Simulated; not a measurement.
# LaRbO2, a composed functional: a self-consistent calculation at fixed positions

Program: an electronic-structure code (development build), plane waves with its own PAW datasets. The cell is strained, with displaced atoms. It was generated, and needn't be a real material.

## Input

Lengths are in Å, energies in eV and positions fractional. Keys for the starting density, mixing and convergence are left out.

```yaml
crystal:
  lattice:
    - [3.692784, -0.00654, 0.058928]
    - [-1.852056, 3.135594, 0.016078]
    - [0.106953, -1.996138, 6.600447]
  atoms:
    - { symbol: La, position: [0.540921, 0.01038, 0.493861] }
    - { symbol: Rb, position: [0.978152, 0.021903, 0.981509] }
    - { symbol: O, position: [0.272602, 0.44592, 0.658431] }
    - { symbol: O, position: [0.725346, 0.526049, 0.336029] }
kpoints:
  mp_grid: { grid: [6, 6, 3], shift: [0.5, 0.5, 0.5] }
magnetization:
  spin_polarized: false
scf:
  occupations: { method: fermi_dirac }
  lower_state_search: "off"
hamiltonian:
  pseudopotentials: { kind: paw }
  xc: { exchange: slater, correlation: pbe }
basis:
  ecutwfc: 420
```

## Result

- Free energy: -10239.7659 eV per cell, -2559.9415 eV per atom (its zero depends on the PAW datasets)
- Energy extrapolated to zero smearing: -10239.7659 eV per cell
- Valence electrons: 32
- k-points at the start of the run: 54
- Spin: not polarised

Electrons near each atom are the smooth valence density's integral over a sphere (radii in Å: La 1.40, Rb 1.40, O 0.95). The spheres may overlap, only waves up to 11 Å⁻¹ are summed, and the values aren't ionic charges.

| Atom | Electrons |
|---|---|
| La 1 | 8.53 |
| Rb 2 | 7.46 |
| O 3 | 5.59 |
| O 4 | 5.62 |

Long-wave Fourier components of the smooth valence density, as the integral over the cell of the density times exp(-iG·r), in electrons:

| h k l | d, Å | Re | Im |
|---|---|---|---|
| 0 0 1 | 6.626 | -7.55 | 0.42 |
| 0 0 2 | 3.313 | 4.97 | 1.27 |
| 1 0 0 | 3.155 | -1.28 | 1.72 |
| 1 -1 0 | 3.140 | 3.58 | 1.74 |
| 0 1 -1 | 3.080 | 2.72 | -0.44 |
| 1 -1 1 | 3.045 | -0.98 | 1.55 |
| 0 1 0 | 3.011 | -0.54 | -1.62 |
| 1 0 -1 | 2.988 | 1.11 | -1.02 |
| 1 0 1 | 2.727 | 14.7 | 0.34 |
| 1 -1 -1 | 2.667 | 11.4 | -0.66 |
| 0 1 -2 | 2.616 | 11.6 | -1.38 |
| 1 -1 2 | 2.502 | 4.95 | 1.61 |
| 0 1 1 | 2.495 | 5.81 | 0.59 |
| 1 0 -2 | 2.432 | 7.58 | 0.40 |

This state isn't known to be the ground state.
